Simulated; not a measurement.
# BPd3Dy, PBE with spin-orbit coupling: a self-consistent calculation at fixed positions

Program: an electronic-structure code (development build), plane waves with its own PAW datasets. The cell is a known structure type with other elements put in, at an estimated volume. It was generated, and needn't be a real material.

## Input

Lengths are in Å, energies in eV and positions fractional. Keys for the starting density, mixing and convergence are left out.

```yaml
crystal:
  lattice:
    - [4.080043, 0.0, 0.0]
    - [0.0, 4.080043, 0.0]
    - [0.0, 0.0, 4.080043]
  atoms:
    - { symbol: B, position: [0.5, 0.5, 0.5] }
    - { symbol: Pd, position: [0.0, 0.5, 0.5], spin: 1, spin_axis: [-0.82989, -0.04116, -0.55641] }
    - { symbol: Pd, position: [0.5, 0.0, 0.5], spin: 1, spin_axis: [-0.82989, -0.04116, -0.55641] }
    - { symbol: Pd, position: [0.5, 0.5, 0.0], spin: 1, spin_axis: [-0.82989, -0.04116, -0.55641] }
    - { symbol: Dy, position: [0.0, 0.0, 0.0], spin: 5, spin_axis: [-0.82989, -0.04116, -0.55641] }
kpoints:
  mp_grid: { grid: [5, 5, 5], shift: [0.0, 0.0, 0.0] }
magnetization:
  noncollinear: true
  spin_orbit: true
scf:
  occupations: { method: fermi_dirac }
hamiltonian:
  pseudopotentials: { kind: paw_fr }
  xc: pbe
basis:
  ecutwfc: 420
```

## Result

- Free energy: -31699.9767 eV per cell, -6339.9953 eV per atom (its zero depends on the PAW datasets)
- Energy extrapolated to zero smearing: -31699.8632 eV per cell
- Valence electrons: 77
- k-points at the start of the run: 63
- Spin: spinor wavefunctions
- Total spin moment of the cell: about (-2.9, -2.4, -2.7) μB

Electrons near each atom are the smooth valence density's integral over a sphere (radii in Å: B 1.15, Pd 1.40, Dy 1.40). The spheres may overlap, only waves up to 11 Å⁻¹ are summed, and the values aren't ionic charges. The spin moments are the program's own, under a smooth weight round each atom that overlaps its neighbours', so an atom can show some of a neighbour's spin and they needn't add up to the total.

| Atom | Electrons | Spin moment (x, y, z), μB |
|---|---|---|
| B 1 | 3.63 | -0.01, -0.01, -0.01 |
| Pd 2 | 17.79 | -0.01, -0.01, -0.01 |
| Pd 3 | 17.79 | -0.01, -0.01, -0.01 |
| Pd 4 | 17.79 | -0.01, -0.01, -0.01 |
| Dy 5 | 18.04 | -2.73, -2.26, -2.57 |

Long-wave Fourier components of the smooth valence density, as its integral over the cell times exp(-iG·r), in electrons:

| h k l | d, Å | Re | Im |
|---|---|---|---|
| 0 0 1 | 4.080 | -0.91 | 0.00 |
| 0 1 0 | 4.080 | -0.91 | 0.00 |
| 1 0 0 | 4.080 | -0.91 | 0.00 |
| 0 1 1 | 2.885 | 2.24 | 0.00 |
| 0 1 -1 | 2.885 | 2.24 | 0.00 |
| 1 0 1 | 2.885 | 2.24 | 0.00 |
| 1 0 -1 | 2.885 | 2.24 | 0.00 |
| 1 1 0 | 2.885 | 2.24 | 0.00 |
| 1 -1 0 | 2.885 | 2.24 | 0.00 |
| 1 1 1 | 2.356 | 37.0 | 0.00 |
| 1 1 -1 | 2.356 | 37.0 | 0.00 |
| 1 -1 1 | 2.356 | 37.0 | 0.00 |
| 1 -1 -1 | 2.356 | 37.0 | 0.00 |
| 0 0 2 | 2.040 | 32.1 | 0.00 |

This state isn't known to be the ground state. An open f shell has many self-consistent states, and a run often ends in a higher one.
